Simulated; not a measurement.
# SiOH2, PBE: a self-consistent calculation at fixed positions

Program: an electronic-structure code (development build), plane waves with its own PAW datasets. The system is an isolated atom, molecule or cluster in a periodic box.

## Input

Lengths are in Å, energies in eV and positions fractional. Keys for the starting density, mixing and convergence are left out.

```yaml
crystal:
  lattice:
    - [13.636747, 0.0, 0.0]
    - [0.0, 13.986125, 0.0]
    - [0.0, 0.0, 13.376332]
  atoms:
    - { symbol: Si, position: [0.49015728, 0.484031095, 0.486154935] }
    - { symbol: O, position: [0.571082933, 0.418202565, 0.437267343] }
    - { symbol: H, position: [0.482105304, 0.581797435, 0.451938033] }
    - { symbol: H, position: [0.428917067, 0.448256023, 0.562732657] }
kpoints:
  mp_grid: { grid: [1, 1, 1], shift: [0.0, 0.0, 0.0] }
magnetization:
  spin_polarized: false
scf:
  occupations: { method: fermi_dirac }
  lower_state_search: "off"
hamiltonian:
  pseudopotentials: { kind: paw }
  xc: pbe
basis:
  ecutwfc: 420
```

## Result

- Free energy: -1233.3795 eV per cell, -308.3449 eV per atom (its zero depends on the PAW datasets)
- Energy extrapolated to zero smearing: -1233.3795 eV per cell
- Valence electrons: 12
- k-points at the start of the run: 1
- Spin: not polarised

Electrons near each atom are the smooth valence density's integral over a sphere (radii in Å: Si 1.40, O 0.95, H 0.66). The spheres may overlap, only waves up to 11 Å⁻¹ are summed, and the values aren't ionic charges.

| Atom | Electrons |
|---|---|
| Si 1 | 4.71 |
| O 2 | 5.65 |
| H 3 | 0.74 |
| H 4 | 0.76 |

Long-wave Fourier components of the smooth valence density, as its integral over the cell times exp(-iG·r), in electrons:

| h k l | d, Å | Re | Im |
|---|---|---|---|
| 0 1 0 | 13.986 | -10.6 | -3.30 |
| 1 0 0 | 13.637 | -10.9 | 2.02 |
| 0 0 1 | 13.376 | -11.0 | -2.65 |
| 1 1 0 | 9.764 | 10.9 | 1.21 |
| 1 -1 0 | 9.764 | 8.40 | -4.57 |
| 0 1 1 | 9.667 | 8.80 | 5.24 |
| 0 1 -1 | 9.667 | 10.7 | 0.72 |
| 1 0 1 | 9.549 | 11.2 | 0.57 |
| 1 0 -1 | 9.549 | 8.81 | -4.21 |
| 1 1 1 | 7.886 | -10.2 | -3.72 |
| 1 1 -1 | 7.886 | -9.78 | 1.50 |
| 1 -1 1 | 7.886 | -9.57 | 2.65 |
| 1 -1 -1 | 7.886 | -5.88 | 5.59 |
| 0 2 0 | 6.993 | 7.03 | 5.48 |

This state isn't known to be the ground state.
